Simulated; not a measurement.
# S4Mo4Y2, r2SCAN: a self-consistent calculation at fixed positions

Program: an electronic-structure code (development build), plane waves with its own PAW datasets. The cell is a known structure type with other elements put in, then strained and with its atoms displaced. It was generated, and needn't be a real material.

## Input

Lengths are in Å, energies in eV and positions fractional. Keys for the starting density, mixing and convergence are left out.

```yaml
crystal:
  lattice:
    - [6.523175, -0.176202, 0.014122]
    - [-0.086144, 3.246775, 0.011411]
    - [-2.476775, 0.099763, 8.764881]
  atoms:
    - { symbol: S, position: [0.299801, 0.240237, 0.001741] }
    - { symbol: S, position: [0.731722, 0.732315, 0.029068] }
    - { symbol: Mo, position: [0.676794, 0.303615, 0.490684] }
    - { symbol: Mo, position: [0.307019, 0.73018, 0.511744] }
    - { symbol: "Y", position: [0.98332, 0.172601, 0.329814] }
    - { symbol: "Y", position: [0.011668, 0.795946, 0.6592] }
    - { symbol: S, position: [0.497951, 0.198164, 0.676324] }
    - { symbol: S, position: [0.46776, 0.733414, 0.301042] }
    - { symbol: Mo, position: [0.914596, 0.269675, 0.889363] }
    - { symbol: Mo, position: [0.107447, 0.726021, 0.105589] }
kpoints:
  mp_grid: { grid: [3, 6, 2], shift: [0.0, 0.0, 0.5] }
magnetization:
  spin_polarized: false
scf:
  occupations: { method: fermi_dirac }
  lower_state_search: "off"
hamiltonian:
  pseudopotentials: { kind: paw }
  xc: r2scan
basis:
  ecutwfc: 500
```

## Result

- Free energy: -31214.1519 eV per cell, -3121.4152 eV per atom (its zero depends on the PAW datasets)
- Energy extrapolated to zero smearing: -31214.0618 eV per cell
- Valence electrons: 102
- k-points at the start of the run: 18
- Spin: not polarised

Electrons near each atom are the smooth valence density's integral over a sphere (radii in Å: S 1.32, Mo 1.40, Y 1.40). The spheres may overlap, only waves up to 11 Å⁻¹ are summed, and the values aren't ionic charges.

| Atom | Electrons |
|---|---|
| S 1 | 5.48 |
| S 2 | 5.42 |
| Mo 3 | 12.91 |
| Mo 4 | 13.08 |
| Y 5 | 9.21 |
| Y 6 | 9.29 |
| S 7 | 5.68 |
| S 8 | 5.51 |
| Mo 9 | 12.82 |
| Mo 10 | 13.07 |

Long-wave Fourier components of the smooth valence density, as its integral over the cell times exp(-iG·r), in electrons:

| h k l | d, Å | Re | Im |
|---|---|---|---|
| 0 0 1 | 8.770 | -9.17 | -1.15 |
| 1 0 0 | 6.275 | 16.2 | -2.43 |
| 1 0 -1 | 5.912 | 22.8 | -1.19 |
| 1 0 1 | 4.556 | 10.2 | 0.40 |
| 0 0 2 | 4.385 | 20.3 | -3.05 |
| 1 0 -2 | 4.159 | 5.43 | -1.95 |
| 2 0 -1 | 3.244 | 10.7 | -0.90 |
| 0 1 0 | 3.243 | -1.28 | 0.97 |
| 1 0 2 | 3.211 | -16.7 | 0.55 |
| 2 0 0 | 3.138 | 6.33 | 0.61 |
| 0 1 1 | 3.049 | 4.94 | -0.20 |
| 0 1 -1 | 3.035 | -6.08 | -0.83 |
| 1 0 -3 | 2.974 | 8.43 | -0.76 |
| 2 0 -2 | 2.956 | -7.40 | -4.04 |

This state isn't known to be the ground state.
